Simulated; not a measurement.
# Mg6Sb4, PBE: a self-consistent calculation at fixed positions

Program: an electronic-structure code (development build), plane waves with its own PAW datasets. The cell is a known structure type with other elements put in, at an estimated volume. It was generated, and needn't be a real material.

## Input

Lengths are in Å, energies in eV and positions fractional. Keys for the starting density, mixing and convergence are left out.

```yaml
crystal:
  lattice:
    - [6.51298, 0.0, 0.0]
    - [0.0, 6.51298, 0.0]
    - [0.0, 0.0, 6.51298]
  atoms:
    - { symbol: Mg, position: [0.0, 0.5, 0.5] }
    - { symbol: Mg, position: [0.0, 0.5, 0.0] }
    - { symbol: Mg, position: [0.5, 0.0, 0.5] }
    - { symbol: Mg, position: [0.0, 0.0, 0.5] }
    - { symbol: Mg, position: [0.5, 0.0, 0.0] }
    - { symbol: Mg, position: [0.5, 0.5, 0.0] }
    - { symbol: Sb, position: [0.25, 0.25, 0.25] }
    - { symbol: Sb, position: [0.25, 0.75, 0.75] }
    - { symbol: Sb, position: [0.75, 0.75, 0.25] }
    - { symbol: Sb, position: [0.75, 0.25, 0.75] }
kpoints:
  mp_grid: { grid: [3, 3, 3], shift: [0.5, 0.5, 0.5] }
magnetization:
  spin_polarized: false
scf:
  occupations: { method: gaussian, width: 0.0382 }
  lower_state_search: "off"
hamiltonian:
  pseudopotentials: { kind: paw }
  xc: pbe
basis:
  ecutwfc: 420
```

## Result

- Free energy: -37483.2075 eV per cell, -3748.3208 eV per atom (its zero depends on the PAW datasets)
- Energy extrapolated to zero smearing: -37483.2075 eV per cell
- Valence electrons: 120
- k-points at the start of the run: 4
- Spin: not polarised

Electrons near each atom are the smooth valence density's integral over a sphere (radii in Å: Mg 1.40, Sb 1.40). The spheres may overlap, only waves up to 11 Å⁻¹ are summed, and the values aren't ionic charges.

| Atom | Electrons |
|---|---|
| Mg 1 | 8.93 |
| Mg 2 | 8.93 |
| Mg 3 | 8.93 |
| Mg 4 | 8.93 |
| Mg 5 | 8.93 |
| Mg 6 | 8.93 |
| Sb 7 | 13.32 |
| Sb 8 | 13.32 |
| Sb 9 | 13.32 |
| Sb 10 | 13.32 |

Long-wave Fourier components of the smooth valence density, as its integral over the cell times exp(-iG·r), in electrons:

| h k l | d, Å | Re | Im |
|---|---|---|---|
| 0 1 1 | 4.605 | -16.3 | 0.00 |
| 0 1 -1 | 4.605 | -16.3 | 0.00 |
| 1 0 1 | 4.605 | -16.3 | 0.00 |
| 1 0 -1 | 4.605 | -16.3 | 0.00 |
| 1 1 0 | 4.605 | -16.3 | 0.00 |
| 1 -1 0 | 4.605 | -16.3 | 0.00 |
| 1 1 1 | 3.760 | 0.00 | 42.3 |
| 1 1 -1 | 3.760 | 0.00 | -42.3 |
| 1 -1 1 | 3.760 | 0.00 | -42.3 |
| 1 -1 -1 | 3.760 | 0.00 | 42.3 |
| 0 0 2 | 3.256 | 5.76 | 0.00 |
| 0 2 0 | 3.256 | 5.76 | 0.00 |
| 2 0 0 | 3.256 | 5.76 | 0.00 |
| 1 1 2 | 2.659 | -13.3 | 0.00 |

This state isn't known to be the ground state.
